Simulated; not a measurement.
# SrFeF6, r2SCAN: a self-consistent calculation at fixed positions

Program: an electronic-structure code (development build), plane waves with its own PAW datasets. The cell is a known structure type with other elements put in, then strained and with its atoms displaced. It was generated, and needn't be a real material.

## Input

Lengths are in Å, energies in eV and positions fractional. Keys for the starting density, mixing and convergence are left out.

```yaml
crystal:
  lattice:
    - [3.505017, 2.008215, 2.187992]
    - [-3.503805, 2.003841, 2.190086]
    - [-0.003182, -4.030338, 2.205866]
  atoms:
    - { symbol: Sr, position: [0.497123, 0.497403, 0.49124] }
    - { symbol: Fe, position: [0.985755, 0.03009, 0.992883] }
    - { symbol: F, position: [0.265243, 0.904892, 0.302578] }
    - { symbol: F, position: [0.278106, 0.27349, 0.93409] }
    - { symbol: F, position: [0.926164, 0.252463, 0.258182] }
    - { symbol: F, position: [0.724772, 0.071031, 0.702521] }
    - { symbol: F, position: [0.065614, 0.725321, 0.720609] }
    - { symbol: F, position: [0.708975, 0.74406, 0.070938] }
kpoints:
  mp_grid: { grid: [4, 4, 4], shift: [0.5, 0.0, 0.0] }
magnetization:
  spin_polarized: false
scf:
  occupations: { method: fermi_dirac }
  lower_state_search: "off"
hamiltonian:
  pseudopotentials: { kind: paw }
  xc: r2scan
basis:
  ecutwfc: 500
```

## Result

- Free energy: -12903.5391 eV per cell, -1612.9424 eV per atom (its zero depends on the PAW datasets)
- Energy extrapolated to zero smearing: -12903.3770 eV per cell
- Valence electrons: 68
- k-points at the start of the run: 32
- Spin: not polarised

Electrons near each atom are the smooth valence density's integral over a sphere (radii in Å: Sr 1.40, Fe 1.40, F 0.96). The spheres may overlap, only waves up to 11 Å⁻¹ are summed, and the values aren't ionic charges.

| Atom | Electrons |
|---|---|
| Sr 1 | 7.97 |
| Fe 2 | 19.23 |
| F 3 | 6.72 |
| F 4 | 6.81 |
| F 5 | 6.92 |
| F 6 | 6.79 |
| F 7 | 6.74 |
| F 8 | 6.76 |

Long-wave Fourier components of the smooth valence density, as its integral over the cell times exp(-iG·r), in electrons:

| h k l | d, Å | Re | Im |
|---|---|---|---|
| 0 0 1 | 4.462 | 12.7 | 0.02 |
| 1 0 0 | 4.453 | 13.6 | 1.11 |
| 0 1 0 | 4.453 | 15.1 | -1.58 |
| 1 -1 0 | 3.504 | 15.6 | 4.90 |
| 1 0 -1 | 3.492 | 15.7 | 0.70 |
| 0 1 -1 | 3.488 | 14.2 | -3.45 |
| 0 1 1 | 2.897 | 10.6 | -2.84 |
| 1 0 1 | 2.895 | 11.1 | 2.08 |
| 1 1 0 | 2.883 | 12.8 | 0.02 |
| 1 -1 -1 | 2.758 | 16.5 | 4.40 |
| 1 -1 1 | 2.754 | 19.4 | 4.54 |
| 1 1 -1 | 2.738 | 15.7 | -0.24 |
| 0 0 2 | 2.231 | 2.09 | 0.04 |
| 2 0 0 | 2.227 | 0.98 | 0.86 |

This state isn't known to be the ground state.
